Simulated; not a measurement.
# Br4F4In4, a composed functional: a self-consistent calculation at fixed positions

Program: an electronic-structure code (development build), plane waves with its own PAW datasets. The cell is a known structure type with other elements put in, then strained and with its atoms displaced. It was generated, and needn't be a real material.

## Input

Lengths are in Å, energies in eV and positions fractional. Keys for the starting density, mixing and convergence are left out.

```yaml
crystal:
  lattice:
    - [-4.712674, 0.033144, 4.014175]
    - [4.80973, -0.012802, 4.129391]
    - [0.020525, 5.873919, 4.086502]
  atoms:
    - { symbol: Br, position: [0.714665, 0.981513, 0.526098] }
    - { symbol: Br, position: [0.989236, 0.25256, 0.975345] }
    - { symbol: Br, position: [0.256563, 0.025633, 0.483623] }
    - { symbol: Br, position: [0.933224, 0.748012, 0.027824] }
    - { symbol: F, position: [0.530242, 0.535515, 0.97104] }
    - { symbol: F, position: [0.023316, 0.496914, 0.504233] }
    - { symbol: F, position: [0.45722, 0.45394, 0.554836] }
    - { symbol: F, position: [0.519634, 0.934504, 0.014828] }
    - { symbol: In, position: [0.648508, 0.302098, 0.284017] }
    - { symbol: In, position: [0.113387, 0.961523, 0.222822] }
    - { symbol: In, position: [0.272835, 0.667894, 0.764383] }
    - { symbol: In, position: [0.915344, 0.102106, 0.759897] }
kpoints:
  mp_grid: { grid: [4, 3, 3], shift: [0.0, 0.0, 0.0] }
magnetization:
  spin_polarized: false
scf:
  occupations: { method: fermi_dirac }
  lower_state_search: "off"
hamiltonian:
  pseudopotentials: { kind: paw }
  xc: { exchange: slater, correlation: lyp }
basis:
  ecutwfc: 420
```

## Result

- Free energy: -35343.7286 eV per cell, -2945.3107 eV per atom (its zero depends on the PAW datasets)
- Energy extrapolated to zero smearing: -35343.6592 eV per cell
- Valence electrons: 108
- k-points at the start of the run: 19
- Spin: not polarised

Electrons near each atom are the smooth valence density's integral over a sphere (radii in Å: Br 1.40, F 0.96, In 1.40). The spheres may overlap, only waves up to 11 Å⁻¹ are summed, and the values aren't ionic charges.

| Atom | Electrons |
|---|---|
| Br 1 | 6.37 |
| Br 2 | 6.60 |
| Br 3 | 6.55 |
| Br 4 | 6.38 |
| F 5 | 6.56 |
| F 6 | 6.57 |
| F 7 | 6.57 |
| F 8 | 6.60 |
| In 9 | 11.82 |
| In 10 | 11.66 |
| In 11 | 11.69 |
| In 12 | 11.85 |

Long-wave Fourier components of the smooth valence density, as its integral over the cell times exp(-iG·r), in electrons:

| h k l | d, Å | Re | Im |
|---|---|---|---|
| 0 0 1 | 5.864 | 1.43 | 3.53 |
| 0 1 0 | 5.529 | 7.07 | -2.69 |
| 0 1 1 | 5.519 | -3.69 | 1.88 |
| 1 0 1 | 5.445 | 6.87 | 6.71 |
| 1 0 0 | 5.400 | 4.99 | -1.84 |
| 1 -1 0 | 4.760 | -1.31 | 3.70 |
| 1 1 1 | 4.071 | -1.79 | -5.05 |
| 1 -1 1 | 3.713 | -25.6 | 3.34 |
| 1 -1 -1 | 3.678 | 32.8 | 4.56 |
| 1 1 2 | 3.352 | -31.4 | 1.98 |
| 1 1 0 | 3.336 | 26.8 | 0.21 |
| 0 1 -1 | 3.320 | 12.3 | 13.8 |
| 0 1 2 | 3.312 | -6.98 | 1.66 |
| 1 0 2 | 3.309 | -14.3 | 3.05 |

This state isn't known to be the ground state.
